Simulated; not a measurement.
# Fe2NdGe2, r2SCAN: a self-consistent calculation at fixed positions

Program: an electronic-structure code (development build), plane waves with its own PAW datasets. The cell is a known structure type with other elements put in, at an estimated volume. It was generated, and needn't be a real material.

## Input

Lengths are in Å, energies in eV and positions fractional. Keys for the starting density, mixing and convergence are left out.

```yaml
crystal:
  lattice:
    - [0.0, 4.060857, 0.0]
    - [4.060857, 0.0, 0.0]
    - [2.030428, 2.030428, -5.277612]
  atoms:
    - { symbol: Fe, position: [0.75, 0.25, 0.5] }
    - { symbol: Fe, position: [0.25, 0.75, 0.5] }
    - { symbol: Nd, position: [0.0, 0.0, 0.0] }
    - { symbol: Ge, position: [0.378, 0.378, 0.244] }
    - { symbol: Ge, position: [0.622, 0.622, 0.756] }
kpoints:
  mp_grid: { grid: [5, 5, 4], shift: [0.0, 0.0, 0.0] }
magnetization:
  spin_polarized: false
scf:
  occupations: { method: fermi_dirac }
  lower_state_search: standard
hamiltonian:
  pseudopotentials: { kind: paw }
  xc: r2scan
basis:
  ecutwfc: 500
```

## Result

- Free energy: -24920.9048 eV per cell, -4984.1810 eV per atom (its zero depends on the PAW datasets)
- Energy extrapolated to zero smearing: -24920.6694 eV per cell
- Valence electrons: 74
- k-points at the start of the run: 51 (the crystal's symmetry wasn't imposed)
- Spin: not polarised

Electrons near each atom are the smooth valence density's integral over a sphere (radii in Å: Fe 1.40, Nd 1.40, Ge 1.40). The spheres may overlap, only waves up to 11 Å⁻¹ are summed, and the values aren't ionic charges.

| Atom | Electrons |
|---|---|
| Fe 1 | 15.74 |
| Fe 2 | 15.74 |
| Nd 3 | 11.56 |
| Ge 4 | 13.33 |
| Ge 5 | 13.33 |

Long-wave Fourier components of the smooth valence density, as its integral over the cell times exp(-iG·r), in electrons:

| h k l | d, Å | Re | Im |
|---|---|---|---|
| 0 0 1 | 5.278 | -17.1 | 0.00 |
| 0 1 0 | 3.790 | -7.32 | 0.00 |
| 1 0 0 | 3.790 | -7.32 | 0.00 |
| 0 1 1 | 3.790 | -7.32 | 0.00 |
| 1 0 1 | 3.790 | -7.32 | 0.00 |
| 1 -1 0 | 2.872 | 2.67 | 0.00 |
| 1 1 1 | 2.872 | 2.67 | 0.00 |
| 0 1 -1 | 2.659 | 17.5 | 0.00 |
| 1 0 -1 | 2.659 | 17.5 | 0.00 |
| 0 1 2 | 2.659 | 17.5 | 0.00 |
| 1 0 2 | 2.659 | 17.5 | 0.00 |
| 0 0 2 | 2.639 | 8.47 | 0.00 |
| 1 1 0 | 2.522 | 26.1 | 0.00 |
| 1 -1 1 | 2.522 | 26.1 | 0.00 |

This state isn't known to be the ground state.
